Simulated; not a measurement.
# BiNaCl6, a composed functional: a self-consistent calculation at fixed positions

Program: an electronic-structure code (development build), plane waves with its own PAW datasets. The cell is a known structure type with other elements put in, at an estimated volume. It was generated, and needn't be a real material.

## Input

Lengths are in Å, energies in eV and positions fractional. Keys for the starting density, mixing and convergence are left out.

```yaml
crystal:
  lattice:
    - [6.627397, 0.0, 0.0]
    - [-3.313698, 5.739498, 0.0]
    - [0.0, -3.826328, 6.124803]
  atoms:
    - { symbol: Bi, position: [0.0, 0.0, 0.0] }
    - { symbol: Na, position: [0.5, 0.0, 0.5] }
    - { symbol: Cl, position: [0.399, 0.214, 0.24] }
    - { symbol: Cl, position: [0.026, 0.425, 0.24] }
    - { symbol: Cl, position: [0.815, 0.841, 0.24] }
    - { symbol: Cl, position: [0.601, 0.786, 0.76] }
    - { symbol: Cl, position: [0.974, 0.575, 0.76] }
    - { symbol: Cl, position: [0.185, 0.159, 0.76] }
kpoints:
  mp_grid: { grid: [4, 4, 3], shift: [0.0, 0.0, 0.0] }
magnetization:
  spin_polarized: false
scf:
  occupations: { method: fermi_dirac, width: 0.0304 }
  lower_state_search: "off"
hamiltonian:
  pseudopotentials: { kind: paw }
  xc: { exchange: r2scan, correlation: pbesol }
basis:
  ecutwfc: 500
```

## Result

- Free energy: -20443.5994 eV per cell, -2555.4499 eV per atom (its zero depends on the PAW datasets)
- Energy extrapolated to zero smearing: -20443.5994 eV per cell
- Valence electrons: 66
- k-points at the start of the run: 26
- Spin: not polarised

Electrons near each atom are the smooth valence density's integral over a sphere (radii in Å: Bi 1.40, Na 1.40, Cl 1.28). The spheres may overlap, only waves up to 11 Å⁻¹ are summed, and the values aren't ionic charges.

| Atom | Electrons |
|---|---|
| Bi 1 | 12.79 |
| Na 2 | 8.08 |
| Cl 3 | 6.23 |
| Cl 4 | 6.23 |
| Cl 5 | 6.23 |
| Cl 6 | 6.23 |
| Cl 7 | 6.23 |
| Cl 8 | 6.23 |

Long-wave Fourier components of the smooth valence density, as its integral over the cell times exp(-iG·r), in electrons:

| h k l | d, Å | Re | Im |
|---|---|---|---|
| 0 0 1 | 6.125 | 6.58 | 0.00 |
| 1 0 0 | 5.478 | 10.5 | 0.00 |
| 0 1 -1 | 5.478 | 10.5 | 0.00 |
| 1 -1 0 | 5.478 | 10.5 | 0.00 |
| 1 0 -1 | 4.868 | 17.3 | 0.00 |
| 1 -1 1 | 4.868 | 17.3 | 0.00 |
| 0 1 0 | 4.868 | 17.3 | 0.00 |
| 0 1 -2 | 3.586 | 17.6 | 0.00 |
| 1 0 1 | 3.586 | 17.6 | 0.00 |
| 1 -1 -1 | 3.586 | 17.6 | 0.00 |
| 2 -1 0 | 3.314 | 4.88 | 0.00 |
| 1 -2 1 | 3.314 | 4.88 | 0.00 |
| 1 1 -1 | 3.314 | 4.88 | 0.00 |
| 1 0 -2 | 3.095 | -3.29 | 0.00 |

This state isn't known to be the ground state.
